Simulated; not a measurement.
# Ge2N2Cu2, PBE0: a self-consistent calculation at fixed positions

Program: an electronic-structure code (development build), plane waves with its own PAW datasets. The cell is a known structure type with other elements put in, then strained and with its atoms displaced. It was generated, and needn't be a real material.

## Input

Lengths are in Å, energies in eV and positions fractional. Keys for the starting density, mixing and convergence are left out.

```yaml
crystal:
  lattice:
    - [3.700991, -0.001659, -0.023121]
    - [-1.851933, 3.188103, -0.022093]
    - [-0.042315, -0.07112, 6.349325]
  atoms:
    - { symbol: Ge, position: [0.080282, 0.042952, 0.035367] }
    - { symbol: Ge, position: [0.036346, 0.014546, 0.501739] }
    - { symbol: "N", position: [0.318668, 0.641985, 0.775471] }
    - { symbol: "N", position: [0.616633, 0.319434, 0.299737] }
    - { symbol: Cu, position: [0.31133, 0.730672, 0.26606], spin: 1.0 }
    - { symbol: Cu, position: [0.664803, 0.380822, 0.770877], spin: 1.0 }
kpoints:
  mp_grid: { grid: [3, 3, 2], shift: [0, 0, 0] }
magnetization:
  spin_polarized: true
scf:
  occupations: { method: fermi_dirac }
hamiltonian:
  pseudopotentials: { kind: paw }
  xc: pbe0
basis:
  ecutwfc: 420
```

## Result

The hybrid ran on the mesh above. Its free energy and density were then corrected to a 6×6×3 mesh, by adding the change that a PBE run showed between the two meshes.

- Free energy: -22601.1547 eV per cell, -3766.8591 eV per atom (its zero depends on the PAW datasets)
- Valence electrons: 76
- k-points at the start of the run: 10
- Spin: collinear
- Total spin moment of the cell: about 0.2 μB

Electrons near each atom are the smooth valence density's integral over a sphere (radii in Å: Ge 1.40, N 1.02, Cu 1.40). The spheres may overlap, only waves up to 11 Å⁻¹ are summed, and the values aren't ionic charges. The spin moments are the program's own, from other spheres that don't overlap.

| Atom | Electrons | Spin moment, μB |
|---|---|---|
| Ge 1 | 12.73 | 0.02 |
| Ge 2 | 12.71 | 0.02 |
| N 3 | 4.59 | -0.01 |
| N 4 | 4.70 | 0.02 |
| Cu 5 | 19.18 | 0.01 |
| Cu 6 | 18.90 | 0.01 |

Long-wave Fourier components of the smooth valence density, as its integral over the cell times exp(-iG·r), in electrons:

| h k l | d, Å | Re | Im |
|---|---|---|---|
| 0 0 1 | 6.348 | -0.44 | -2.51 |
| 1 -1 0 | 3.202 | 0.56 | -11.3 |
| 1 0 0 | 3.199 | 0.93 | -8.82 |
| 0 1 0 | 3.187 | 2.90 | 0.73 |
| 0 0 2 | 3.174 | -16.5 | 5.54 |
| 1 0 -1 | 2.882 | 20.4 | 2.16 |
| 0 1 -1 | 2.873 | -19.5 | 8.31 |
| 1 -1 -1 | 2.859 | -13.8 | -8.94 |
| 1 -1 1 | 2.858 | 14.9 | 5.08 |
| 1 0 1 | 2.832 | -22.2 | -3.11 |
| 0 1 1 | 2.823 | 16.2 | -14.1 |
| 1 0 -2 | 2.278 | 29.9 | 3.70 |
| 0 1 -2 | 2.274 | 28.1 | 0.71 |
| 1 -1 -2 | 2.254 | 27.9 | 10.1 |

This state isn't known to be the ground state.
